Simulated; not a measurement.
# Sr2Mn2V2O8, r2SCAN: a self-consistent calculation at fixed positions

Program: an electronic-structure code (development build), plane waves with its own PAW datasets. The cell is a known structure type with other elements put in, at an estimated volume. It was generated, and needn't be a real material.

## Input

Lengths are in Å, energies in eV and positions fractional. Keys for the starting density, mixing and convergence are left out.

```yaml
crystal:
  lattice:
    - [3.134474, 4.770228, 0.0]
    - [3.134474, -4.770228, 0.0]
    - [0.0, 0.0, -6.943832]
  atoms:
    - { symbol: Sr, position: [0.3223, 0.6777, 0.25] }
    - { symbol: Sr, position: [0.6777, 0.3223, 0.75] }
    - { symbol: Mn, position: [0.0, 0.0, 0.5] }
    - { symbol: Mn, position: [0.0, 0.0, 0.0] }
    - { symbol: V, position: [0.64184, 0.35816, 0.25] }
    - { symbol: V, position: [0.35816, 0.64184, 0.75] }
    - { symbol: O, position: [0.7221, 0.7725, 0.75] }
    - { symbol: O, position: [0.2779, 0.2275, 0.25] }
    - { symbol: O, position: [0.7725, 0.7221, 0.25] }
    - { symbol: O, position: [0.2275, 0.2779, 0.75] }
    - { symbol: O, position: [0.2438, 0.7562, 0.5375] }
    - { symbol: O, position: [0.7562, 0.2438, 0.0375] }
    - { symbol: O, position: [0.7562, 0.2438, 0.4625] }
    - { symbol: O, position: [0.2438, 0.7562, 0.9625] }
kpoints:
  mp_grid: { grid: [4, 4, 3], shift: [0.0, 0.0, 0.0] }
magnetization:
  spin_polarized: false
scf:
  occupations: { method: fermi_dirac }
  lower_state_search: "off"
hamiltonian:
  pseudopotentials: { kind: paw }
  xc: r2scan
basis:
  ecutwfc: 500
```

## Result

- Free energy: -25304.5232 eV per cell, -1807.4659 eV per atom (its zero depends on the PAW datasets)
- Energy extrapolated to zero smearing: -25304.3420 eV per cell
- Valence electrons: 124
- k-points at the start of the run: 14
- Spin: not polarised

Electrons near each atom are the smooth valence density's integral over a sphere (radii in Å: Sr 1.40, Mn 1.40, V 1.40, O 0.95). The spheres may overlap, only waves up to 11 Å⁻¹ are summed, and the values aren't ionic charges.

| Atom | Electrons |
|---|---|
| Sr 1 | 8.35 |
| Sr 2 | 8.35 |
| Mn 3 | 13.83 |
| Mn 4 | 13.83 |
| V 5 | 13.14 |
| V 6 | 13.14 |
| O 7 | 5.62 |
| O 8 | 5.62 |
| O 9 | 5.62 |
| O 10 | 5.62 |
| O 11 | 5.70 |
| O 12 | 5.70 |
| O 13 | 5.70 |
| O 14 | 5.70 |

Long-wave Fourier components of the smooth valence density, as its integral over the cell times exp(-iG·r), in electrons:

| h k l | d, Å | Re | Im |
|---|---|---|---|
| 0 1 0 | 5.239 | 6.51 | 0.00 |
| 1 0 0 | 5.239 | 6.51 | 0.00 |
| 1 -1 0 | 4.770 | 11.2 | 0.00 |
| 0 1 1 | 4.182 | -8.81 | 0.00 |
| 0 1 -1 | 4.182 | 8.81 | 0.00 |
| 1 0 1 | 4.182 | 8.81 | 0.00 |
| 1 0 -1 | 4.182 | -8.81 | 0.00 |
| 1 -1 1 | 3.932 | -15.1 | 0.00 |
| 1 -1 -1 | 3.932 | 15.1 | 0.00 |
| 0 0 2 | 3.472 | -8.51 | 0.00 |
| 1 1 0 | 3.135 | 47.9 | 0.00 |
| 0 1 2 | 2.894 | 35.3 | 0.00 |
| 0 1 -2 | 2.894 | 35.3 | 0.00 |
| 1 0 2 | 2.894 | 35.3 | 0.00 |

This state isn't known to be the ground state.
